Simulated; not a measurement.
# Ba4Ge3Cd4, a composed functional: a self-consistent calculation at fixed positions

Program: an electronic-structure code (development build), plane waves with its own PAW datasets. The cell is a crystal's, with a point defect. It was generated, and needn't be a real material.

## Input

Lengths are in Å, energies in eV and positions fractional. Keys for the starting density, mixing and convergence are left out.

```yaml
crystal:
  lattice:
    - [6.965287, 3.785611, -0.109645]
    - [-2.425569, 3.965409, 0.093237]
    - [-0.202882, 0.098188, 9.354933]
  atoms:
    - { symbol: Ba, position: [0.990258, 0.030978, 0.989058] }
    - { symbol: Ba, position: [0.492627, 0.416546, 0.989598] }
    - { symbol: Ba, position: [0.983846, 0.000356, 0.515622] }
    - { symbol: Ba, position: [0.445368, 0.465163, 0.484156] }
    - { symbol: Ge, position: [0.182942, 0.503608, 0.73427] }
    - { symbol: Ge, position: [0.694368, 0.00793, 0.762964] }
    - { symbol: Ge, position: [0.267903, 0.002085, 0.269017] }
    - { symbol: Cd, position: [0.149941, 0.444651, 0.241894] }
    - { symbol: Cd, position: [0.662098, 0.96888, 0.216359] }
    - { symbol: Cd, position: [0.285829, 0.00029, 0.739148] }
    - { symbol: Cd, position: [0.83236, 0.522365, 0.736017] }
kpoints:
  mp_grid: { grid: [3, 4, 2], shift: [0.5, 0.5, 0.5] }
magnetization:
  spin_polarized: false
scf:
  occupations: { method: fermi_dirac }
  lower_state_search: "off"
hamiltonian:
  pseudopotentials: { kind: paw }
  xc: { exchange: r2scan, correlation: pbe }
basis:
  ecutwfc: 500
```

## Result

- Free energy: -69836.3530 eV per cell, -6348.7594 eV per atom (its zero depends on the PAW datasets)
- Energy extrapolated to zero smearing: -69836.2686 eV per cell
- Valence electrons: 162
- k-points at the start of the run: 12
- Spin: not polarised

Electrons near each atom are the smooth valence density's integral over a sphere (radii in Å: Ba 1.40, Ge 1.40, Cd 1.40). The spheres may overlap, only waves up to 11 Å⁻¹ are summed, and the values aren't ionic charges.

| Atom | Electrons |
|---|---|
| Ba 1 | 7.42 |
| Ba 2 | 7.38 |
| Ba 3 | 7.42 |
| Ba 4 | 7.39 |
| Ge 5 | 13.17 |
| Ge 6 | 12.98 |
| Ge 7 | 13.12 |
| Cd 8 | 18.92 |
| Cd 9 | 18.71 |
| Cd 10 | 18.95 |
| Cd 11 | 18.91 |

Long-wave Fourier components of the smooth valence density, as its integral over the cell times exp(-iG·r), in electrons:

| h k l | d, Å | Re | Im |
|---|---|---|---|
| 0 0 1 | 9.347 | 0.22 | 14.9 |
| 1 0 0 | 7.915 | 6.13 | -15.8 |
| 1 0 -1 | 6.119 | 7.84 | 0.69 |
| 1 0 1 | 5.965 | -13.8 | 14.9 |
| 0 0 2 | 4.673 | -76.1 | -9.78 |
| 0 1 0 | 4.640 | 13.7 | -6.12 |
| 0 1 1 | 4.222 | -0.28 | -12.9 |
| 1 -1 0 | 4.094 | -9.48 | 9.47 |
| 0 1 -1 | 4.093 | 8.35 | 7.98 |
| 1 0 -2 | 4.071 | -9.17 | 13.7 |
| 1 0 2 | 3.979 | -1.22 | 9.13 |
| 2 0 0 | 3.958 | -41.9 | -16.3 |
| 1 1 0 | 3.918 | -27.1 | 7.78 |
| 1 -1 -1 | 3.817 | -28.1 | 12.0 |

This state isn't known to be the ground state.
